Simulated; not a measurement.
# Sb2Be2Na2, r2SCAN: a self-consistent calculation at fixed positions

Program: an electronic-structure code (development build), plane waves with its own PAW datasets. The cell is a slab in vacuum. It was generated, and needn't be a real material.

## Input

Lengths are in Å, energies in eV and positions fractional. Keys for the starting density, mixing and convergence are left out.

```yaml
crystal:
  lattice:
    - [9.357876, 0.0, 0.0]
    - [-0.007816, -4.251236, 0.0]
    - [0.0, 0.0, 19.65286834]
  atoms:
    - { symbol: Sb, position: [0.262117, 0.564702, 0.43408303] }
    - { symbol: Sb, position: [0.745743, 0.077033, 0.50043583] }
    - { symbol: Be, position: [0.73609, 0.589717, 0.43250684] }
    - { symbol: Be, position: [0.258649, 0.055467, 0.49828407] }
    - { symbol: Na, position: [0.995327, 0.582877, 0.56749316] }
    - { symbol: Na, position: [0.516229, 0.519197, 0.56634035] }
kpoints:
  mp_grid: { grid: [2, 4, 1], shift: [0.0, 0.0, 0.0] }
magnetization:
  spin_polarized: false
scf:
  occupations: { method: gaussian, width: 0.0211 }
  lower_state_search: "off"
hamiltonian:
  pseudopotentials: { kind: paw }
  xc: r2scan
efield:
  axis: 3
  dipole_correction: true
basis:
  ecutwfc: 500
```

## Result

- Free energy: -16158.7248 eV per cell, -2693.1208 eV per atom (its zero depends on the PAW datasets)
- Energy extrapolated to zero smearing: -16158.7236 eV per cell
- Valence electrons: 52
- k-points at the start of the run: 6
- Spin: not polarised

Electrons near each atom are the smooth valence density's integral over a sphere (radii in Å: Sb 1.40, Be 1.31, Na 1.40). The spheres may overlap, only waves up to 11 Å⁻¹ are summed, and the values aren't ionic charges.

| Atom | Electrons |
|---|---|
| Sb 1 | 13.05 |
| Sb 2 | 13.14 |
| Be 3 | 1.30 |
| Be 4 | 1.45 |
| Na 5 | 8.13 |
| Na 6 | 8.17 |

Long-wave Fourier components of the smooth valence density, as its integral over the cell times exp(-iG·r), in electrons:

| h k l | d, Å | Re | Im |
|---|---|---|---|
| 0 0 1 | 19.653 | -48.3 | 0.39 |
| 0 0 2 | 9.826 | 38.5 | -0.95 |
| 1 0 0 | 9.358 | -1.65 | 1.07 |
| 1 0 1 | 8.449 | -3.97 | -1.48 |
| 1 0 -1 | 8.449 | 7.08 | -2.57 |
| 1 0 2 | 6.777 | 8.47 | 3.64 |
| 1 0 -2 | 6.777 | -11.0 | 5.50 |
| 0 0 3 | 6.551 | -25.0 | 1.70 |
| 1 0 3 | 5.367 | -10.9 | -6.87 |
| 1 0 -3 | 5.367 | 12.7 | -8.99 |
| 0 0 4 | 4.913 | 10.9 | -2.36 |
| 2 0 0 | 4.679 | -10.5 | 0.01 |
| 2 0 1 | 4.552 | 11.5 | 10.9 |
| 2 0 -1 | 4.552 | 9.40 | -10.8 |

This state isn't known to be the ground state.
